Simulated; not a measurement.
# Ti2O4, HSE06: a self-consistent calculation at fixed positions

Program: an electronic-structure code (development build), plane waves with its own PAW datasets. The cell is strained, with displaced atoms. It was generated, and needn't be a real material.

## Input

Lengths are in Å, energies in eV and positions fractional. Keys for the starting density, mixing and convergence are left out.

```yaml
crystal:
  lattice:
    - [-1.84875291, 1.93962476, 4.56466867]
    - [1.85202756, -1.9290136, 4.56175258]
    - [1.86236425, 1.94262494, -4.56045098]
  atoms:
    - { symbol: Ti, position: [0.00058533, 0.0058907, 0.01020325], spin: 1.0 }
    - { symbol: Ti, position: [0.75509368, 0.24942396, 0.51476359], spin: 1.0 }
    - { symbol: O, position: [0.17420928, 0.17430873, 0.98791215], spin: 0.0 }
    - { symbol: O, position: [0.9309045, 0.42729914, 0.49936645], spin: 0.0 }
    - { symbol: O, position: [0.57665254, 0.07777775, 0.50393261], spin: 0.0 }
    - { symbol: O, position: [0.82250813, 0.82774533, 0.01174204], spin: 0.0 }
kpoints:
  mp_grid: { grid: [3, 3, 4], shift: [0, 0, 0] }
magnetization:
  spin_polarized: true
scf:
  occupations: { method: fermi_dirac }
hamiltonian:
  pseudopotentials: { kind: paw }
  xc: hse06
basis:
  ecutwfc: 420
```

## Result

The hybrid ran on the mesh above. Its free energy and density were then corrected to a 5×5×7 mesh, by adding the change that a PBE run showed between the two meshes.

- Free energy: -7269.6948 eV per cell, -1211.6158 eV per atom (its zero depends on the PAW datasets)
- Valence electrons: 48
- k-points at the start of the run: 19
- Spin: collinear, with every site's spin moment under 0.01 μB

Electrons near each atom are the smooth valence density's integral over a sphere (radii in Å: Ti 1.40, O 0.95). The spheres may overlap, only waves up to 11 Å⁻¹ are summed, and the values aren't ionic charges.

| Atom | Electrons |
|---|---|
| Ti 1 | 13.37 |
| Ti 2 | 13.75 |
| O 3 | 5.98 |
| O 4 | 6.01 |
| O 5 | 6.10 |
| O 6 | 6.04 |

Long-wave Fourier components of the smooth valence density, as its integral over the cell times exp(-iG·r), in electrons:

| h k l | d, Å | Re | Im |
|---|---|---|---|
| 1 1 -1 | 4.563 | -0.38 | -0.58 |
| 1 0 0 | 3.575 | 12.9 | 12.5 |
| 0 1 -1 | 3.570 | 11.3 | 12.6 |
| 0 1 0 | 3.441 | 12.3 | -12.7 |
| 1 0 -1 | 3.439 | 11.9 | -11.6 |
| 0 0 1 | 2.693 | -0.02 | 0.29 |
| 1 -1 0 | 2.674 | -0.01 | 0.66 |
| 2 1 -1 | 2.397 | -1.04 | 1.69 |
| 1 2 -2 | 2.392 | -0.32 | 2.08 |
| 1 2 -1 | 2.354 | -2.40 | -1.76 |
| 2 1 -2 | 2.353 | -2.55 | -1.31 |
| 1 1 0 | 2.322 | 2.67 | -0.24 |
| 1 1 -2 | 2.317 | 1.55 | 1.48 |
| 2 0 -1 | 2.308 | 1.96 | 0.56 |

This state isn't known to be the ground state. A hybrid can settle in a wrong state on a partly filled d or f shell, so these values are doubtful.
